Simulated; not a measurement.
# PrH, r2SCAN: a self-consistent calculation at fixed positions

Program: an electronic-structure code (development build), plane waves with its own PAW datasets. The cell is a known structure type with other elements put in, at an estimated volume. It was generated, and needn't be a real material.

## Input

Lengths are in Å, energies in eV and positions fractional. Keys for the starting density, mixing and convergence are left out.

```yaml
crystal:
  lattice:
    - [0.0, 2.64461, 2.64461]
    - [2.64461, 0.0, 2.64461]
    - [2.64461, 2.64461, 0.0]
  atoms:
    - { symbol: Pr, position: [0.0, 0.0, 0.0] }
    - { symbol: H, position: [0.5, 0.5, 0.5] }
kpoints:
  mp_grid: { grid: [6, 6, 6], shift: [0.0, 0.0, 0.0] }
magnetization:
  spin_polarized: false
scf:
  occupations: { method: fermi_dirac, width: 0.0443 }
  lower_state_search: "off"
hamiltonian:
  pseudopotentials: { kind: paw }
  xc: r2scan
basis:
  ecutwfc: 500
```

## Result

- Free energy: -6964.0703 eV per cell, -3482.0351 eV per atom (its zero depends on the PAW datasets)
- Energy extrapolated to zero smearing: -6964.0459 eV per cell
- Valence electrons: 14
- k-points at the start of the run: 16
- Spin: not polarised

Electrons near each atom are the smooth valence density's integral over a sphere (radii in Å: Pr 1.40, H 0.66). The spheres may overlap, only waves up to 11 Å⁻¹ are summed, and the values aren't ionic charges.

| Atom | Electrons |
|---|---|
| Pr 1 | 10.40 |
| H 2 | 0.62 |

Long-wave Fourier components of the smooth valence density, as its integral over the cell times exp(-iG·r), in electrons:

| h k l | d, Å | Re | Im |
|---|---|---|---|
| 0 0 1 | 3.054 | 4.98 | 0.00 |
| 0 1 0 | 3.054 | 4.98 | 0.00 |
| 1 0 0 | 3.054 | 4.98 | 0.00 |
| 1 1 1 | 3.054 | 4.98 | 0.00 |
| 0 1 1 | 2.645 | 5.13 | 0.00 |
| 1 0 1 | 2.645 | 5.13 | 0.00 |
| 1 1 0 | 2.645 | 5.13 | 0.00 |
| 0 1 -1 | 1.870 | 2.41 | 0.00 |
| 1 0 -1 | 1.870 | 2.41 | 0.00 |
| 1 1 2 | 1.870 | 2.41 | 0.00 |
| 1 2 1 | 1.870 | 2.41 | 0.00 |
| 1 -1 0 | 1.870 | 2.41 | 0.00 |
| 2 1 1 | 1.870 | 2.41 | 0.00 |
| 0 1 2 | 1.595 | 0.58 | 0.00 |

This state isn't known to be the ground state.
